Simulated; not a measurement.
# Si2Cu4Mg2Se7, r2SCAN +U: a self-consistent calculation at fixed positions

Program: an electronic-structure code (development build), plane waves with its own PAW datasets. The cell is a crystal's, with a point defect. It was generated, and needn't be a real material.

## Input

Lengths are in Å, energies in eV and positions fractional. Keys for the starting density, mixing and convergence are left out.

```yaml
crystal:
  lattice:
    - [8.002906, -0.067564, -0.042157]
    - [-0.057743, 6.989389, 0.003126]
    - [-0.034492, 0.002993, 6.535124]
  atoms:
    - { symbol: Si, position: [0.991915, 0.3082, 0.993144], spin: 0.0 }
    - { symbol: Si, position: [0.485913, 0.691521, 0.48524], spin: 0.0 }
    - { symbol: Cu, position: [0.269918, 0.154119, 0.489209], spin: 1.0 }
    - { symbol: Cu, position: [0.25931, 0.800097, 0.981281], spin: 1.0 }
    - { symbol: Cu, position: [0.735638, 0.156422, 0.49542], spin: 1.0 }
    - { symbol: Cu, position: [0.764423, 0.804515, 0.995162], spin: 1.0 }
    - { symbol: Mg, position: [0.010974, 0.679604, 0.521627], spin: 0.0 }
    - { symbol: Mg, position: [0.509336, 0.353176, 0.963279], spin: 0.0 }
    - { symbol: Se, position: [0.230483, 0.146251, 0.13152], spin: 0.0 }
    - { symbol: Se, position: [0.272869, 0.839211, 0.641491], spin: 0.0 }
    - { symbol: Se, position: [0.77429, 0.126486, 0.142181], spin: 0.0 }
    - { symbol: Se, position: [0.72483, 0.828573, 0.635469], spin: 0.0 }
    - { symbol: Se, position: [0.97848, 0.294306, 0.673882], spin: 0.0 }
    - { symbol: Se, position: [0.488207, 0.67905, 0.172924], spin: 0.0 }
    - { symbol: Se, position: [0.977583, 0.638608, 0.114686], spin: 0.0 }
kpoints:
  mp_grid: { grid: [3, 3, 3], shift: [0.5, 0.0, 0.5] }
magnetization:
  spin_polarized: true
scf:
  occupations: { method: fermi_dirac }
hamiltonian:
  pseudopotentials: { kind: paw }
  xc: r2scan
  hubbard:
    projectors: all-electron-ortho-atomic
    sites: [{ species: Cu, l: d, u_eff: 1.01 }]
total_charge: 1
basis:
  ecutwfc: 500
```

## Result

- Free energy: -70013.5229 eV per cell, -4667.5682 eV per atom (its zero depends on the PAW datasets)
- Energy extrapolated to zero smearing: -70013.4926 eV per cell
- Valence electrons: 215
- k-points at the start of the run: 14
- Spin: collinear

Electrons near each atom are the smooth valence density's integral over a sphere (radii in Å: Si 1.40, Cu 1.40, Mg 1.40, Se 1.40). The spheres may overlap, only waves up to 11 Å⁻¹ are summed, and the values aren't ionic charges. The spin moments are the program's own, from other spheres that don't overlap.

| Atom | Electrons | Spin moment, μB |
|---|---|---|
| Si 1 | 3.59 | 0.00 |
| Si 2 | 3.67 | 0.07 |
| Cu 3 | 18.28 | 0.02 |
| Cu 4 | 18.54 | 0.01 |
| Cu 5 | 18.39 | 0.02 |
| Cu 6 | 18.65 | 0.01 |
| Mg 7 | 8.82 | 0.00 |
| Mg 8 | 8.57 | 0.02 |
| Se 9 | 15.07 | 0.01 |
| Se 10 | 15.33 | 0.03 |
| Se 11 | 15.14 | 0.01 |
| Se 12 | 15.18 | 0.04 |
| Se 13 | 15.25 | 0.01 |
| Se 14 | 15.37 | 0.03 |
| Se 15 | 15.18 | 0.00 |

Long-wave Fourier components of the smooth valence density, as its integral over the cell times exp(-iG·r), in electrons:

| h k l | d, Å | Re | Im |
|---|---|---|---|
| 1 0 0 | 8.002 | 11.2 | 2.76 |
| 0 1 0 | 6.989 | 34.4 | 18.9 |
| 0 0 1 | 6.535 | 11.1 | -5.53 |
| 1 -1 0 | 5.308 | -7.97 | 7.88 |
| 1 1 0 | 5.221 | -5.46 | -9.04 |
| 1 0 -1 | 5.088 | -5.07 | -8.63 |
| 1 0 1 | 5.035 | -4.33 | 9.29 |
| 0 1 1 | 4.775 | -21.2 | 35.8 |
| 0 1 -1 | 4.771 | -7.00 | 29.8 |
| 1 -1 -1 | 4.135 | 15.2 | 4.81 |
| 1 -1 1 | 4.105 | 8.43 | -13.8 |
| 1 1 -1 | 4.091 | -0.37 | 6.14 |
| 1 1 1 | 4.066 | 14.6 | 3.54 |
| 2 0 0 | 4.001 | -56.4 | 13.6 |

This state isn't known to be the ground state.
